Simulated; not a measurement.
# Ge3Ir3Mn3, PBE: a self-consistent calculation at fixed positions

Program: an electronic-structure code (development build), plane waves with its own PAW datasets. The cell is a known structure type with other elements put in, then strained and with its atoms displaced. It was generated, and needn't be a real material.

## Input

Lengths are in Å, energies in eV and positions fractional. Keys for the starting density, mixing and convergence are left out.

```yaml
crystal:
  lattice:
    - [3.323325, 5.716465, 0.059528]
    - [-3.250371, 5.674345, -0.062684]
    - [0.065846, -0.000982, 3.35107]
  atoms:
    - { symbol: Ge, position: [0.339174, 0.347643, 0.017581] }
    - { symbol: Ge, position: [0.670549, 0.67122, 0.002842] }
    - { symbol: Ge, position: [0.007267, 0.991748, 0.503405] }
    - { symbol: Ir, position: [0.270278, 0.741089, 0.990773] }
    - { symbol: Ir, position: [0.734706, 0.011056, 0.01367] }
    - { symbol: Ir, position: [0.997217, 0.253233, 0.015831] }
    - { symbol: Mn, position: [0.59362, 0.398904, 0.517227] }
    - { symbol: Mn, position: [0.421466, 0.991101, 0.533365] }
    - { symbol: Mn, position: [0.994842, 0.597346, 0.532241] }
kpoints:
  mp_grid: { grid: [3, 3, 5], shift: [0.0, 0.5, 0.5] }
magnetization:
  spin_polarized: false
scf:
  occupations: { method: fermi_dirac }
  lower_state_search: "off"
hamiltonian:
  pseudopotentials: { kind: paw }
  xc: pbe
basis:
  ecutwfc: 420
```

## Result

- Free energy: -60385.1900 eV per cell, -6709.4656 eV per atom (its zero depends on the PAW datasets)
- Energy extrapolated to zero smearing: -60384.8961 eV per cell
- Valence electrons: 138
- k-points at the start of the run: 23
- Spin: not polarised

Electrons near each atom are the smooth valence density's integral over a sphere (radii in Å: Ge 1.40, Ir 1.40, Mn 1.40). The spheres may overlap, only waves up to 11 Å⁻¹ are summed, and the values aren't ionic charges.

| Atom | Electrons |
|---|---|
| Ge 1 | 13.52 |
| Ge 2 | 13.54 |
| Ge 3 | 14.13 |
| Ir 4 | 16.31 |
| Ir 5 | 16.28 |
| Ir 6 | 16.20 |
| Mn 7 | 14.63 |
| Mn 8 | 14.55 |
| Mn 9 | 14.54 |

Long-wave Fourier components of the smooth valence density, as its integral over the cell times exp(-iG·r), in electrons:

| h k l | d, Å | Re | Im |
|---|---|---|---|
| 1 0 0 | 5.723 | 1.58 | 1.65 |
| 1 1 0 | 5.695 | 5.64 | 1.04 |
| 0 1 0 | 5.660 | 4.34 | 0.88 |
| 0 0 1 | 3.349 | 10.2 | 3.29 |
| 2 1 0 | 3.306 | 4.22 | -4.87 |
| 1 -1 0 | 3.285 | 2.49 | 1.54 |
| 1 2 0 | 3.269 | 6.44 | -3.95 |
| 1 0 1 | 2.933 | -3.39 | -1.14 |
| 0 1 -1 | 2.925 | -1.22 | -0.37 |
| 1 1 -1 | 2.888 | -2.95 | 0.43 |
| 1 1 1 | 2.886 | -1.62 | -1.89 |
| 2 0 0 | 2.861 | 10.7 | 0.38 |
| 1 0 -1 | 2.850 | -5.38 | 0.55 |
| 2 2 0 | 2.848 | 8.05 | 0.92 |

This state isn't known to be the ground state.
